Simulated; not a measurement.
# Ni4Zr2, LDA +U with spin-orbit coupling: a self-consistent calculation at fixed positions

Program: an electronic-structure code (development build), plane waves with its own PAW datasets. The cell is strained, with displaced atoms. It was generated, and needn't be a real material.

## Input

Lengths are in Å, energies in eV and positions fractional. Keys for the starting density, mixing and convergence are left out.

```yaml
crystal:
  lattice:
    - [0.054019, 3.600489, 3.490474]
    - [3.366338, 0.040486, 3.504007]
    - [3.355395, 3.603079, 0.051429]
  atoms:
    - { symbol: Ni, position: [0.549896, 0.675195, 0.666612], spin: 2, spin_axis: [0.68147, 0.73177, 0.01045] }
    - { symbol: Ni, position: [0.154084, 0.599063, 0.691003], spin: 2, spin_axis: [0.68147, 0.73177, 0.01045] }
    - { symbol: Ni, position: [0.669314, 0.587865, 0.118334], spin: 2, spin_axis: [0.68147, 0.73177, 0.01045] }
    - { symbol: Ni, position: [0.633018, 0.064491, 0.678477], spin: 2, spin_axis: [0.68147, 0.73177, 0.01045] }
    - { symbol: Zr, position: [0.997749, 0.976758, 0.995555] }
    - { symbol: Zr, position: [0.270325, 0.252469, 0.234391] }
kpoints:
  mp_grid: { grid: [5, 5, 5], shift: [0.5, 0.0, 0.0] }
magnetization:
  noncollinear: true
  spin_orbit: true
scf:
  occupations: { method: fermi_dirac }
hamiltonian:
  pseudopotentials: { kind: paw_fr }
  xc: lda
  hubbard:
    projectors: all-electron-ortho-atomic
    sites: [{ species: Ni, l: d, u_eff: 4.6 }]
basis:
  ecutwfc: 420
```

## Result

- Free energy: -31243.3831 eV per cell, -5207.2305 eV per atom (its zero depends on the PAW datasets)
- Energy extrapolated to zero smearing: -31243.2857 eV per cell
- Valence electrons: 96
- k-points at the start of the run: 125
- Spin: spinor wavefunctions, with every site's spin moment under 0.01 μB

Electrons near each atom are the smooth valence density's integral over a sphere (radii in Å: Ni 1.38, Zr 1.40). The spheres may overlap, only waves up to 11 Å⁻¹ are summed, and the values aren't ionic charges.

| Atom | Electrons |
|---|---|
| Ni 1 | 18.34 |
| Ni 2 | 18.30 |
| Ni 3 | 18.11 |
| Ni 4 | 18.13 |
| Zr 5 | 10.27 |
| Zr 6 | 10.19 |

Eigenvalues of the Hubbard occupation matrices (spin and orbital together):

- Ni 1 3d: 0.87 0.87 0.88 0.88 0.90 0.90 0.91 0.91 0.92 0.92
- Ni 2 3d: 0.87 0.87 0.88 0.88 0.90 0.90 0.92 0.92 0.92 0.92
- Ni 3 3d: 0.87 0.87 0.87 0.87 0.91 0.91 0.92 0.92 0.92 0.92
- Ni 4 3d: 0.87 0.87 0.88 0.88 0.90 0.90 0.92 0.92 0.93 0.93

Long-wave Fourier components of the smooth valence density, as its integral over the cell times exp(-iG·r), in electrons:

| h k l | d, Å | Re | Im |
|---|---|---|---|
| 1 1 1 | 4.049 | -16.3 | -7.89 |
| 0 1 0 | 3.988 | -10.8 | 17.9 |
| 0 0 1 | 3.969 | -0.01 | 23.5 |
| 1 0 0 | 3.963 | -16.8 | 9.25 |
| 1 0 1 | 3.581 | 9.35 | -1.05 |
| 1 1 0 | 3.471 | -2.82 | 1.50 |
| 0 1 1 | 3.333 | -16.1 | 2.86 |
| 2 1 1 | 2.506 | 11.7 | -1.30 |
| 0 1 -1 | 2.479 | 10.3 | -4.37 |
| 1 1 2 | 2.455 | 4.83 | -8.15 |
| 1 2 1 | 2.427 | 9.72 | 1.26 |
| 1 -1 0 | 2.425 | 5.35 | 10.7 |
| 1 0 -1 | 2.382 | 5.78 | 11.4 |
| 2 1 2 | 2.156 | 10.8 | -19.8 |

This state isn't known to be the ground state.
